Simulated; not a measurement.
# S4Tl3Ta, a composed functional: a self-consistent calculation at fixed positions

Program: an electronic-structure code (development build), plane waves with its own PAW datasets. The cell is a crystal's, with a point defect. It was generated, and needn't be a real material.

## Input

Lengths are in Å, energies in eV and positions fractional. Keys for the starting density, mixing and convergence are left out.

```yaml
crystal:
  lattice:
    - [-3.859395, 3.860841, 3.748658]
    - [3.986634, -3.914969, 3.930025]
    - [3.823427, 3.879001, -3.802786]
  atoms:
    - { symbol: S, position: [0.331309, 0.339879, 0.361115] }
    - { symbol: Tl, position: [0.618975, 0.977845, 0.983678] }
    - { symbol: S, position: [0.004801, 0.004634, 0.660413] }
    - { symbol: S, position: [0.015316, 0.642591, 0.029798] }
    - { symbol: S, position: [0.005124, 0.5007, 0.497894] }
    - { symbol: Tl, position: [0.487953, 0.987428, 0.500592] }
    - { symbol: Tl, position: [0.504649, 0.495041, 0.010536] }
    - { symbol: Ta, position: [0.993638, 0.001753, 0.995581] }
kpoints:
  mp_grid: { grid: [2, 2, 2], shift: [0, 0, 0] }
magnetization:
  spin_polarized: false
scf:
  occupations: { method: fermi_dirac }
hamiltonian:
  pseudopotentials: { kind: paw }
  xc:
    exchange: pbe
    correlation: pbe
    exx: { coeff: 0.459, omega: 0.122 }
basis:
  ecutwfc: 420
```

## Result

The hybrid ran on the mesh above. Its free energy and density were then corrected to a 4×3×4 mesh, by adding the change that a PBE run showed between the two meshes.

- Free energy: -47894.0257 eV per cell, -5986.7532 eV per atom (its zero depends on the PAW datasets)
- Valence electrons: 76
- k-points at the start of the run: 8
- Spin: not polarised

Electrons near each atom are the smooth valence density's integral over a sphere (radii in Å: S 1.32, Tl 1.40, Ta 1.40). The spheres may overlap, only waves up to 11 Å⁻¹ are summed, and the values aren't ionic charges.

| Atom | Electrons |
|---|---|
| S 1 | 5.22 |
| Tl 2 | 11.38 |
| S 3 | 5.34 |
| S 4 | 5.16 |
| S 5 | 4.87 |
| Tl 6 | 11.15 |
| Tl 7 | 11.14 |
| Ta 8 | 11.21 |

Long-wave Fourier components of the smooth valence density, as the integral over the cell of the density times exp(-iG·r), in electrons:

| h k l | d, Å | Re | Im |
|---|---|---|---|
| 0 1 0 | 5.565 | 14.9 | 1.44 |
| 1 -1 0 | 5.521 | 4.88 | 4.92 |
| 0 1 -1 | 5.488 | 2.80 | -2.16 |
| 0 0 1 | 5.472 | 14.8 | 0.15 |
| 1 0 0 | 5.412 | -6.16 | 2.06 |
| 1 0 -1 | 5.386 | 5.18 | 5.86 |
| 1 -1 -1 | 3.903 | 18.3 | 3.78 |
| 1 -1 1 | 3.869 | 15.7 | 3.51 |
| 1 1 -1 | 3.837 | 16.3 | 3.60 |
| 1 -2 0 | 3.226 | -7.97 | 13.5 |
| 1 -2 1 | 3.202 | 1.17 | 12.2 |
| 0 2 -1 | 3.201 | 8.41 | -7.33 |
| 0 1 1 | 3.192 | -1.56 | 9.60 |
| 1 1 0 | 3.162 | -1.85 | 8.03 |

This state isn't known to be the ground state.
